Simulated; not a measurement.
# Au2Br6Cs2, PBE: a self-consistent calculation at fixed positions

Program: an electronic-structure code (development build), plane waves with its own PAW datasets. The cell matches entry 2206091 of the Crystallography Open Database, at 0.993 times its volume per atom.

## Input

Lengths are in Å, energies in eV and positions fractional. Keys for the starting density, mixing and convergence are left out.

```yaml
crystal:
  lattice:
    - [0.0, 7.740454, 0.0]
    - [7.740454, 0.0, 0.0]
    - [3.870227, 3.870227, -5.64029]
  atoms:
    - { symbol: Au, position: [0.0, 0.0, 0.0] }
    - { symbol: Au, position: [0.5, 0.5, 0.0] }
    - { symbol: Br, position: [0.222, 0.222, 0.0] }
    - { symbol: Br, position: [0.222, 0.778, 0.0] }
    - { symbol: Br, position: [0.778, 0.778, 0.0] }
    - { symbol: Br, position: [0.778, 0.222, 0.0] }
    - { symbol: Br, position: [0.7122, 0.7122, 0.5756] }
    - { symbol: Br, position: [0.2878, 0.2878, 0.4244] }
    - { symbol: Cs, position: [0.75, 0.25, 0.5] }
    - { symbol: Cs, position: [0.25, 0.75, 0.5] }
kpoints:
  mp_grid: { grid: [3, 3, 3], shift: [0.0, 0.0, 0.5] }
magnetization:
  spin_polarized: false
scf:
  occupations: { method: fermi_dirac }
  lower_state_search: "off"
hamiltonian:
  pseudopotentials: { kind: paw }
  xc: pbe
basis:
  ecutwfc: 420
```

## Result

- Free energy: -54348.1423 eV per cell, -5434.8142 eV per atom (its zero depends on the PAW datasets)
- Energy extrapolated to zero smearing: -54348.1411 eV per cell
- Valence electrons: 98
- k-points at the start of the run: 6
- Spin: not polarised

Electrons near each atom are the smooth valence density's integral over a sphere (radii in Å: Au 1.40, Br 1.40, Cs 1.40). The spheres may overlap, only waves up to 11 Å⁻¹ are summed, and the values aren't ionic charges.

| Atom | Electrons |
|---|---|
| Au 1 | 18.00 |
| Au 2 | 17.87 |
| Br 3 | 6.12 |
| Br 4 | 6.12 |
| Br 5 | 6.12 |
| Br 6 | 6.12 |
| Br 7 | 6.16 |
| Br 8 | 6.16 |
| Cs 9 | 6.68 |
| Cs 10 | 6.68 |

Long-wave Fourier components of the smooth valence density, as its integral over the cell times exp(-iG·r), in electrons:

| h k l | d, Å | Re | Im |
|---|---|---|---|
| 0 1 0 | 6.382 | 1.25 | 0.00 |
| 0 1 1 | 6.382 | 1.25 | 0.00 |
| 1 0 0 | 6.382 | 1.25 | 0.00 |
| 1 0 1 | 6.382 | 1.25 | 0.00 |
| 0 0 1 | 5.640 | 32.1 | 0.00 |
| 1 1 1 | 5.473 | 31.4 | 0.00 |
| 1 -1 0 | 5.473 | 31.4 | 0.00 |
| 1 1 0 | 3.928 | 30.2 | 0.00 |
| 1 1 2 | 3.928 | 30.2 | 0.00 |
| 1 -1 1 | 3.928 | 30.2 | 0.00 |
| 1 -1 -1 | 3.928 | 30.2 | 0.00 |
| 0 2 1 | 3.870 | 29.6 | 0.00 |
| 2 0 1 | 3.870 | 29.6 | 0.00 |
| 0 1 2 | 3.382 | 6.92 | 0.00 |

This state isn't known to be the ground state.
